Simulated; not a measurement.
# B4Nd2, PBE: a self-consistent calculation at fixed positions

Program: an electronic-structure code (development build), plane waves with its own PAW datasets. The cell is a known structure type with other elements put in, at an estimated volume. It was generated, and needn't be a real material.

## Input

Lengths are in Å, energies in eV and positions fractional. Keys for the starting density, mixing and convergence are left out.

```yaml
crystal:
  lattice:
    - [0.0, 3.67739339, 0.0]
    - [3.67739339, 0.0, 0.0]
    - [1.8386972, 1.8386972, -6.12308999]
  atoms:
    - { symbol: B, position: [0.4167, 0.4167, 0.1666] }
    - { symbol: B, position: [0.1667, 0.6667, 0.6666] }
    - { symbol: B, position: [0.3333, 0.8333, 0.3334] }
    - { symbol: B, position: [0.5833, 0.5833, 0.8334] }
    - { symbol: Nd, position: [0.0, 0.0, 0.0], spin: 3.0 }
    - { symbol: Nd, position: [0.75, 0.25, 0.5], spin: 3.0 }
kpoints:
  mp_grid: { grid: [5, 5, 3], shift: [0.5, 0.5, 0.0] }
magnetization:
  spin_polarized: true
scf:
  occupations: { method: fermi_dirac, width: 0.0128 }
hamiltonian:
  pseudopotentials: { kind: paw }
  xc: pbe
basis:
  ecutwfc: 420
```

## Result

- Free energy: -15285.8919 eV per cell, -2547.6487 eV per atom (its zero depends on the PAW datasets)
- Energy extrapolated to zero smearing: -15285.8911 eV per cell
- Valence electrons: 40
- k-points at the start of the run: 38 (the crystal's symmetry wasn't imposed)
- Spin: collinear
- Total spin moment of the cell: about 6.5 μB

Electrons near each atom are the smooth valence density's integral over a sphere (radii in Å: B 1.15, Nd 1.40). The spheres may overlap, only waves up to 11 Å⁻¹ are summed, and the values aren't ionic charges. The spin moments are the program's own, from other spheres that don't overlap.

| Atom | Electrons | Spin moment, μB |
|---|---|---|
| B 1 | 2.66 | 0.01 |
| B 2 | 2.66 | 0.01 |
| B 3 | 2.66 | 0.01 |
| B 4 | 2.66 | 0.01 |
| Nd 5 | 11.68 | 2.94 |
| Nd 6 | 11.68 | 2.94 |

Long-wave Fourier components of the smooth valence density, as its integral over the cell times exp(-iG·r), in electrons:

| h k l | d, Å | Re | Im |
|---|---|---|---|
| 0 1 1 | 3.522 | 4.92 | 4.92 |
| 1 0 1 | 3.522 | 4.91 | -4.91 |
| 0 1 0 | 3.522 | 4.94 | -4.94 |
| 1 0 0 | 3.522 | 4.94 | 4.94 |
| 0 0 2 | 3.062 | 10.5 | 0.00 |
| 0 1 2 | 2.732 | 5.70 | -5.70 |
| 1 0 2 | 2.732 | 5.69 | 5.69 |
| 0 1 -1 | 2.732 | 5.69 | 5.69 |
| 1 0 -1 | 2.732 | 5.68 | -5.68 |
| 1 -1 0 | 2.600 | 0.00 | 0.04 |
| 1 1 2 | 2.393 | 10.9 | 0.00 |
| 1 -1 1 | 2.393 | 10.9 | 0.00 |
| 1 -1 -1 | 2.393 | 10.9 | 0.00 |
| 1 1 0 | 2.393 | 11.0 | 0.00 |

This state isn't known to be the ground state. An open f shell has many self-consistent states, and a run often ends in a higher one.
